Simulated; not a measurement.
# ScS2Cu, PBE0: a self-consistent calculation at fixed positions

Program: an electronic-structure code (development build), plane waves with its own PAW datasets. The cell is a known structure type with other elements put in, at an estimated volume. It was generated, and needn't be a real material.

## Input

Lengths are in Å, energies in eV and positions fractional. Keys for the starting density, mixing and convergence are left out.

```yaml
crystal:
  lattice:
    - [1.87148951, 3.24150905, 0.0]
    - [-1.87148951, 3.24150905, 0.0]
    - [-1.87148951, 1.08049898, 6.63076969]
  atoms:
    - { symbol: Sc, position: [0.5, 0.0, 0.5] }
    - { symbol: S, position: [0.1052, 0.7896, 0.3156] }
    - { symbol: S, position: [0.8948, 0.2104, 0.6844] }
    - { symbol: Cu, position: [0.0, 0.0, 0.0], spin: 1.0 }
kpoints:
  mp_grid: { grid: [3, 4, 2], shift: [0, 0, 0] }
magnetization:
  spin_polarized: true
scf:
  occupations: { method: methfessel_paxton, width: 0.1381 }
hamiltonian:
  pseudopotentials: { kind: paw }
  xc: pbe0
basis:
  ecutwfc: 420
```

## Result

The hybrid ran on the mesh above. Its free energy and density were then corrected to a 6×6×3 mesh, by adding the change that a PBE run showed between the two meshes.

- Free energy: -10571.3686 eV per cell, -2642.8421 eV per atom (its zero depends on the PAW datasets)
- Valence electrons: 42
- Spin: collinear, with every site's spin moment under 0.01 μB

Electrons near each atom are the smooth valence density's integral over a sphere (radii in Å: Sc 1.40, S 1.32, Cu 1.40). The spheres may overlap, only waves up to 11 Å⁻¹ are summed, and the values aren't ionic charges.

| Atom | Electrons |
|---|---|
| Sc 1 | 9.77 |
| S 2 | 5.68 |
| S 3 | 5.68 |
| Cu 4 | 18.78 |

Long-wave Fourier components of the smooth valence density, as the integral over the cell of the density times exp(-iG·r), in electrons:

| h k l | d, Å | Re | Im |
|---|---|---|---|
| 0 0 1 | 6.631 | 4.25 | 0.00 |
| 0 0 2 | 3.315 | 17.7 | 0.00 |
| 1 1 0 | 3.199 | 13.1 | 0.00 |
| 1 0 0 | 3.199 | 13.1 | 0.00 |
| 0 1 1 | 3.199 | 13.1 | 0.00 |
| 1 0 -1 | 3.082 | 22.5 | 0.00 |
| 1 1 1 | 3.082 | 22.5 | 0.00 |
| 0 1 0 | 3.082 | 22.5 | 0.00 |
| 0 1 2 | 2.716 | 15.8 | 0.00 |
| 1 1 -1 | 2.716 | 15.8 | 0.00 |
| 1 0 1 | 2.716 | 15.8 | 0.00 |
| 1 1 2 | 2.513 | 4.40 | 0.00 |
| 1 0 -2 | 2.513 | 4.39 | 0.00 |
| 0 1 -1 | 2.513 | 4.39 | 0.00 |

This state isn't known to be the ground state.
